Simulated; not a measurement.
# Ru8As, r2SCAN: a self-consistent calculation at fixed positions

Program: an electronic-structure code (development build), plane waves with its own PAW datasets. The cell is a slab in vacuum. It was generated, and needn't be a real material.

## Input

Lengths are in Å, energies in eV and positions fractional. Keys for the starting density, mixing and convergence are left out.

```yaml
crystal:
  lattice:
    - [6.041071, 0.0, 0.0]
    - [1.198807, -3.553814, 0.0]
    - [0.0, 0.0, 20.9793755]
  atoms:
    - { symbol: Ru, position: [0.025493, 0.814003, 0.40602386] }
    - { symbol: Ru, position: [0.337891, 0.573697, 0.50090403] }
    - { symbol: Ru, position: [0.984322, 0.731365, 0.58713632] }
    - { symbol: Ru, position: [0.666434, 0.926002, 0.49119547] }
    - { symbol: As, position: [0.033114, 0.209852, 0.49572896] }
    - { symbol: Ru, position: [0.32713, 0.103482, 0.58738461] }
    - { symbol: Ru, position: [0.714542, 0.439381, 0.59484018] }
    - { symbol: Ru, position: [0.71169, 0.470248, 0.41357275] }
    - { symbol: Ru, position: [0.36435, 0.995614, 0.40515982] }
kpoints:
  mp_grid: { grid: [3, 5, 1], shift: [0.0, 0.5, 0.0] }
magnetization:
  spin_polarized: false
scf:
  occupations: { method: fermi_dirac }
  lower_state_search: "off"
hamiltonian:
  pseudopotentials: { kind: paw }
  xc: r2scan
efield:
  axis: 3
  dipole_correction: true
  amplitude: -0.133
basis:
  ecutwfc: 500
```

## Result

- Free energy: -51978.6983 eV per cell, -5775.4109 eV per atom (its zero depends on the PAW datasets)
- Energy extrapolated to zero smearing: -51978.4847 eV per cell
- Valence electrons: 143
- k-points at the start of the run: 8
- Spin: not polarised

Electrons near each atom are the smooth valence density's integral over a sphere (radii in Å: Ru 1.40, As 1.40). The spheres may overlap, only waves up to 11 Å⁻¹ are summed, and the values aren't ionic charges.

| Atom | Electrons |
|---|---|
| Ru 1 | 15.33 |
| Ru 2 | 15.42 |
| Ru 3 | 15.37 |
| Ru 4 | 15.48 |
| As 5 | 14.60 |
| Ru 6 | 15.09 |
| Ru 7 | 15.16 |
| Ru 8 | 15.45 |
| Ru 9 | 15.33 |

Long-wave Fourier components of the smooth valence density, as its integral over the cell times exp(-iG·r), in electrons:

| h k l | d, Å | Re | Im |
|---|---|---|---|
| 0 0 1 | 20.979 | -126 | -1.64 |
| 0 0 2 | 10.490 | 83.0 | 2.72 |
| 0 0 3 | 6.993 | -30.3 | -3.02 |
| 1 0 0 | 5.724 | 4.20 | 0.89 |
| 1 0 1 | 5.522 | -4.73 | 0.93 |
| 1 0 -1 | 5.522 | -2.06 | -1.65 |
| 0 0 4 | 5.245 | -12.7 | 2.75 |
| 1 0 2 | 5.025 | 2.60 | -3.30 |
| 1 0 -2 | 5.025 | 0.01 | 1.28 |
| 1 0 3 | 4.429 | 1.90 | 5.46 |
| 1 0 -3 | 4.429 | 0.63 | -0.10 |
| 0 0 5 | 4.196 | 33.7 | -2.45 |
| 1 0 4 | 3.867 | -7.13 | -6.71 |
| 1 0 -4 | 3.867 | 0.42 | -1.42 |

This state isn't known to be the ground state.
